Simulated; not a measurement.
# K2Zn2Sb2, r2SCAN: a self-consistent calculation at fixed positions

Program: an electronic-structure code (development build), plane waves with its own PAW datasets. The cell is strained, with displaced atoms. It was generated, and needn't be a real material.

## Input

Lengths are in Å, energies in eV and positions fractional. Keys for the starting density, mixing and convergence are left out.

```yaml
crystal:
  lattice:
    - [4.706918, 0.036067, 0.069288]
    - [-2.322225, 3.904026, 0.031601]
    - [0.160248, 0.176913, 10.633331]
  atoms:
    - { symbol: K, position: [0.031141, 0.09335, 0.006397] }
    - { symbol: K, position: [0.979491, 0.974581, 0.479405] }
    - { symbol: Zn, position: [0.404212, 0.739096, 0.740208] }
    - { symbol: Zn, position: [0.667378, 0.283743, 0.27166] }
    - { symbol: Sb, position: [0.313311, 0.660796, 0.240941] }
    - { symbol: Sb, position: [0.660115, 0.315537, 0.760217] }
kpoints:
  mp_grid: { grid: [5, 5, 2], shift: [0.5, 0.5, 0.5] }
magnetization:
  spin_polarized: false
scf:
  occupations: { method: gaussian, width: 0.0136 }
  lower_state_search: "off"
hamiltonian:
  pseudopotentials: { kind: paw }
  xc: r2scan
basis:
  ecutwfc: 500
```

## Result

- Free energy: -22736.6859 eV per cell, -3789.4477 eV per atom (its zero depends on the PAW datasets)
- Energy extrapolated to zero smearing: -22736.6859 eV per cell
- Valence electrons: 72
- k-points at the start of the run: 25
- Spin: not polarised

Electrons near each atom are the smooth valence density's integral over a sphere (radii in Å: K 1.40, Zn 1.40, Sb 1.40). The spheres may overlap, only waves up to 11 Å⁻¹ are summed, and the values aren't ionic charges.

| Atom | Electrons |
|---|---|
| K 1 | 7.83 |
| K 2 | 7.82 |
| Zn 3 | 11.29 |
| Zn 4 | 11.19 |
| Sb 5 | 13.21 |
| Sb 6 | 13.25 |

Long-wave Fourier components of the smooth valence density, as the integral over the cell of the density times exp(-iG·r), in electrons:

| h k l | d, Å | Re | Im |
|---|---|---|---|
| 0 0 1 | 10.625 | -0.48 | -1.30 |
| 0 0 2 | 5.313 | -31.4 | 2.97 |
| 1 0 0 | 4.061 | -10.6 | 1.62 |
| 1 -1 0 | 4.008 | -12.5 | 3.91 |
| 0 1 0 | 3.920 | -1.56 | -3.01 |
| 1 0 1 | 3.848 | -4.90 | -8.43 |
| 1 -1 1 | 3.760 | 3.27 | 4.04 |
| 1 0 -1 | 3.741 | 5.65 | 2.93 |
| 1 -1 -1 | 3.740 | -3.03 | 1.44 |
| 0 1 1 | 3.718 | -0.99 | -1.93 |
| 0 1 -1 | 3.639 | -1.18 | -5.34 |
| 0 0 3 | 3.542 | 2.12 | -3.41 |
| 1 0 2 | 3.295 | 25.8 | -1.61 |
| 1 -1 2 | 3.212 | 35.9 | -0.19 |

This state isn't known to be the ground state.
